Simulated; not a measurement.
# Rb4Tl2As4, r2SCAN: a self-consistent calculation at fixed positions

Program: an electronic-structure code (development build), plane waves with its own PAW datasets. The cell is a slab in vacuum. It was generated, and needn't be a real material.

## Input

Lengths are in Å, energies in eV and positions fractional. Keys for the starting density, mixing and convergence are left out.

```yaml
crystal:
  lattice:
    - [7.116895, 0.0, 0.0]
    - [-0.016668, -7.682957, 0.0]
    - [0.0, 0.0, 17.349865]
  atoms:
    - { symbol: Rb, position: [0.884541, 0.487891, 0.192897] }
    - { symbol: Rb, position: [0.357967, 0.284479, 0.013703] }
    - { symbol: Rb, position: [0.382935, 0.780157, 0.180083] }
    - { symbol: Rb, position: [0.896327, 0.942379, 0.013245] }
    - { symbol: Tl, position: [0.108772, 0.146953, 0.312183] }
    - { symbol: Tl, position: [0.617258, 0.168722, 0.312296] }
    - { symbol: As, position: [0.390219, 0.938603, 0.395594] }
    - { symbol: As, position: [0.360736, 0.302868, 0.234056] }
    - { symbol: As, position: [0.899046, 0.311518, 0.406171] }
    - { symbol: As, position: [0.849477, 0.974303, 0.22712] }
kpoints:
  mp_grid: { grid: [3, 3, 1], shift: [0.5, 0.0, 0.0] }
magnetization:
  spin_polarized: false
scf:
  occupations: { method: fermi_dirac }
  lower_state_search: "off"
hamiltonian:
  pseudopotentials: { kind: paw }
  xc: r2scan
basis:
  ecutwfc: 500
```

## Result

- Free energy: -55484.1088 eV per cell, -5548.4109 eV per atom (its zero depends on the PAW datasets)
- Energy extrapolated to zero smearing: -55483.8995 eV per cell
- Valence electrons: 122
- k-points at the start of the run: 5
- Spin: not polarised

Electrons near each atom are the smooth valence density's integral over a sphere (radii in Å: Rb 1.40, Tl 1.40, As 1.40). The spheres may overlap, only waves up to 11 Å⁻¹ are summed, and the values aren't ionic charges.

| Atom | Electrons |
|---|---|
| Rb 1 | 7.45 |
| Rb 2 | 7.43 |
| Rb 3 | 7.44 |
| Rb 4 | 7.44 |
| Tl 5 | 11.43 |
| Tl 6 | 11.40 |
| As 7 | 13.67 |
| As 8 | 14.07 |
| As 9 | 13.80 |
| As 10 | 13.92 |

Long-wave Fourier components of the smooth valence density, as its integral over the cell times exp(-iG·r), in electrons:

| h k l | d, Å | Re | Im |
|---|---|---|---|
| 0 0 1 | 17.350 | -6.45 | -87.8 |
| 0 0 2 | 8.675 | -31.0 | 22.6 |
| 0 1 0 | 7.683 | 29.0 | -35.9 |
| 1 0 0 | 7.117 | 1.40 | -0.85 |
| 0 1 1 | 7.025 | -32.4 | -9.27 |
| 0 1 -1 | 7.025 | 21.0 | 31.4 |
| 1 0 1 | 6.584 | 0.31 | -0.66 |
| 1 0 -1 | 6.584 | 0.01 | -1.54 |
| 0 0 3 | 5.783 | 18.2 | 9.47 |
| 0 1 2 | 5.752 | 14.9 | 26.5 |
| 0 1 -2 | 5.752 | -27.3 | -3.65 |
| 1 0 2 | 5.502 | 3.42 | -1.32 |
| 1 0 -2 | 5.502 | 1.72 | -1.51 |
| 1 -1 0 | 5.227 | -0.03 | 5.65 |

This state isn't known to be the ground state.
